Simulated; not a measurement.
# Ca3CSb2, r2SCAN: a self-consistent calculation at fixed positions

Program: an electronic-structure code (development build), plane waves with its own PAW datasets. The cell is a crystal's, with a point defect. It was generated, and needn't be a real material.

## Input

Lengths are in Å, energies in eV and positions fractional. Keys for the starting density, mixing and convergence are left out.

```yaml
crystal:
  lattice:
    - [-0.045219, 4.734337, -0.024505]
    - [4.764188, -0.045219, 0.021199]
    - [2.322449, 2.387371, -8.306745]
  atoms:
    - { symbol: Ca, position: [0.495261, 0.005871, 0.002616] }
    - { symbol: Ca, position: [0.010526, 0.514116, 0.989532] }
    - { symbol: Ca, position: [0.664525, 0.677617, 0.659777] }
    - { symbol: C, position: [0.487284, 0.494209, 0.006529] }
    - { symbol: Sb, position: [0.148981, 0.145606, 0.722378] }
    - { symbol: Sb, position: [0.860947, 0.872088, 0.270595] }
kpoints:
  mp_grid: { grid: [4, 4, 2], shift: [0.0, 0.0, 0.0] }
magnetization:
  spin_polarized: false
scf:
  occupations: { method: fermi_dirac, width: 0.0578 }
  lower_state_search: "off"
hamiltonian:
  pseudopotentials: { kind: paw }
  xc: r2scan
basis:
  ecutwfc: 500
```

## Result

- Free energy: -18714.5888 eV per cell, -3119.0981 eV per atom (its zero depends on the PAW datasets)
- Energy extrapolated to zero smearing: -18714.5373 eV per cell
- Valence electrons: 64
- k-points at the start of the run: 20
- Spin: not polarised

Electrons near each atom are the smooth valence density's integral over a sphere (radii in Å: Ca 1.40, C 1.06, Sb 1.40). The spheres may overlap, only waves up to 11 Å⁻¹ are summed, and the values aren't ionic charges.

| Atom | Electrons |
|---|---|
| Ca 1 | 8.62 |
| Ca 2 | 8.63 |
| Ca 3 | 8.32 |
| C 4 | 3.46 |
| Sb 5 | 13.15 |
| Sb 6 | 12.99 |

Long-wave Fourier components of the smooth valence density, as its integral over the cell times exp(-iG·r), in electrons:

| h k l | d, Å | Re | Im |
|---|---|---|---|
| 0 0 1 | 8.305 | 12.8 | 7.78 |
| 0 1 0 | 4.590 | 8.71 | 5.85 |
| 0 1 1 | 4.568 | 8.02 | -6.82 |
| 1 0 1 | 4.564 | 9.34 | -6.77 |
| 1 0 0 | 4.540 | 7.29 | 4.66 |
| 0 0 2 | 4.152 | -6.96 | -6.68 |
| 0 1 -1 | 3.627 | -13.7 | 1.23 |
| 1 0 2 | 3.616 | -13.4 | 0.92 |
| 0 1 2 | 3.595 | -13.8 | -0.25 |
| 1 0 -1 | 3.580 | -14.2 | -0.77 |
| 1 -1 0 | 3.390 | 16.1 | 0.55 |
| 1 1 1 | 3.326 | 15.8 | -0.43 |
| 1 -1 1 | 3.154 | -14.6 | 3.70 |
| 1 -1 -1 | 3.124 | -15.3 | -5.10 |

This state isn't known to be the ground state.
